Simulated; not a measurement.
# PSb, a composed functional: a self-consistent calculation at fixed positions

Program: an electronic-structure code (development build), plane waves with its own PAW datasets. The cell is a known structure type with other elements put in, at an estimated volume. It was generated, and needn't be a real material.

## Input

Lengths are in Å, energies in eV and positions fractional. Keys for the starting density, mixing and convergence are left out.

```yaml
crystal:
  lattice:
    - [1.983134, 3.434883, 0.0]
    - [-1.983134, 3.434883, 0.0]
    - [0.0, -2.289922, 3.559177]
  atoms:
    - { symbol: P, position: [0.0, 0.0, 0.0] }
    - { symbol: Sb, position: [0.5, 0.5, 0.5] }
kpoints:
  mp_grid: { grid: [6, 6, 5], shift: [0.0, 0.0, 0.0] }
magnetization:
  spin_polarized: false
scf:
  occupations: { method: fermi_dirac }
  lower_state_search: "off"
hamiltonian:
  pseudopotentials: { kind: paw }
  xc: { exchange: { b88: 0.41, rpbe: 0.59 }, correlation: lda }
basis:
  ecutwfc: 420
```

## Result

- Free energy: -7329.9780 eV per cell, -3664.9890 eV per atom (its zero depends on the PAW datasets)
- Energy extrapolated to zero smearing: -7329.9679 eV per cell
- Valence electrons: 20
- k-points at the start of the run: 55
- Spin: not polarised

Electrons near each atom are the smooth valence density's integral over a sphere (radii in Å: P 1.39, Sb 1.40). The spheres may overlap, only waves up to 11 Å⁻¹ are summed, and the values aren't ionic charges.

| Atom | Electrons |
|---|---|
| P 1 | 4.33 |
| Sb 2 | 12.93 |

Long-wave Fourier components of the smooth valence density, as its integral over the cell times exp(-iG·r), in electrons:

| h k l | d, Å | Re | Im |
|---|---|---|---|
| 0 0 1 | 3.559 | -7.55 | 0.00 |
| 0 1 0 | 3.270 | -7.32 | 0.00 |
| 1 0 0 | 3.270 | -7.32 | 0.00 |
| 1 1 -1 | 3.270 | -7.32 | 0.00 |
| 0 1 -1 | 2.889 | 10.2 | 0.00 |
| 1 0 -1 | 2.889 | 10.2 | 0.00 |
| 1 1 0 | 2.889 | 10.2 | 0.00 |
| 0 1 1 | 2.108 | 6.69 | 0.00 |
| 1 0 1 | 2.108 | 6.69 | 0.00 |
| 1 1 -2 | 2.108 | 6.70 | 0.00 |
| 1 2 -1 | 1.983 | 6.06 | 0.00 |
| 1 -1 0 | 1.983 | 6.06 | 0.00 |
| 2 1 -1 | 1.983 | 6.06 | 0.00 |
| 1 1 1 | 1.814 | -5.13 | 0.00 |

This state isn't known to be the ground state.
